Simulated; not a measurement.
# KAs2Li, a composed functional: a self-consistent calculation at fixed positions

Program: an electronic-structure code (development build), plane waves with its own PAW datasets. The cell is a known structure type with other elements put in, at an estimated volume, with no exact symmetry. It was generated, and needn't be a real material.

## Input

Lengths are in Å, energies in eV and positions fractional. Keys for the starting density, mixing and convergence are left out.

```yaml
crystal:
  lattice:
    - [-0.07448716, 3.41426428, 3.39169456]
    - [3.47427544, -0.06962303, 3.38683043]
    - [3.60282164, 3.53794736, -0.19816923]
  atoms:
    - { symbol: K, position: [0.448943, 0.480709, 0.525108] }
    - { symbol: As, position: [0.292807, 0.270114, 0.191976] }
    - { symbol: As, position: [0.703591, 0.765435, 0.78519] }
    - { symbol: Li, position: [0.953215, 0.980821, 0.98067] }
kpoints:
  mp_grid: { grid: [5, 5, 4], shift: [0.0, 0.0, 0.0] }
magnetization:
  spin_polarized: false
scf:
  occupations: { method: gaussian, width: 0.1639 }
  lower_state_search: "off"
hamiltonian:
  pseudopotentials: { kind: paw }
  xc: { exchange: { rpbe: 0.13, rpw86: 0.87 }, correlation: pbesol }
basis:
  ecutwfc: 420
```

## Result

- Free energy: -11545.8335 eV per cell, -2886.4584 eV per atom (its zero depends on the PAW datasets)
- Energy extrapolated to zero smearing: -11545.8187 eV per cell
- Valence electrons: 42
- k-points at the start of the run: 51
- Spin: not polarised

Electrons near each atom are the smooth valence density's integral over a sphere (radii in Å: K 1.40, As 1.40, Li 1.40). The spheres may overlap, only waves up to 11 Å⁻¹ are summed, and the values aren't ionic charges.

| Atom | Electrons |
|---|---|
| K 1 | 8.04 |
| As 2 | 13.82 |
| As 3 | 13.82 |
| Li 4 | 2.59 |

Long-wave Fourier components of the smooth valence density, as its integral over the cell times exp(-iG·r), in electrons:

| h k l | d, Å | Re | Im |
|---|---|---|---|
| 0 0 1 | 4.243 | 2.71 | 1.80 |
| 1 0 0 | 4.048 | -10.5 | -1.42 |
| 0 1 0 | 4.044 | -4.48 | -0.46 |
| 1 1 1 | 3.935 | -4.09 | -0.63 |
| 0 1 1 | 3.571 | -13.7 | 1.14 |
| 1 0 1 | 3.507 | -14.5 | -0.08 |
| 1 1 0 | 3.480 | -14.0 | 5.37 |
| 1 0 -1 | 2.566 | 20.5 | 1.36 |
| 0 1 -1 | 2.540 | 22.4 | -1.94 |
| 1 1 2 | 2.518 | 22.3 | 2.27 |
| 1 -1 0 | 2.486 | 22.3 | 3.17 |
| 1 2 1 | 2.425 | 21.9 | 0.18 |
| 2 1 1 | 2.405 | 20.5 | 3.16 |
| 0 1 2 | 2.199 | -10.4 | 0.94 |

This state isn't known to be the ground state.
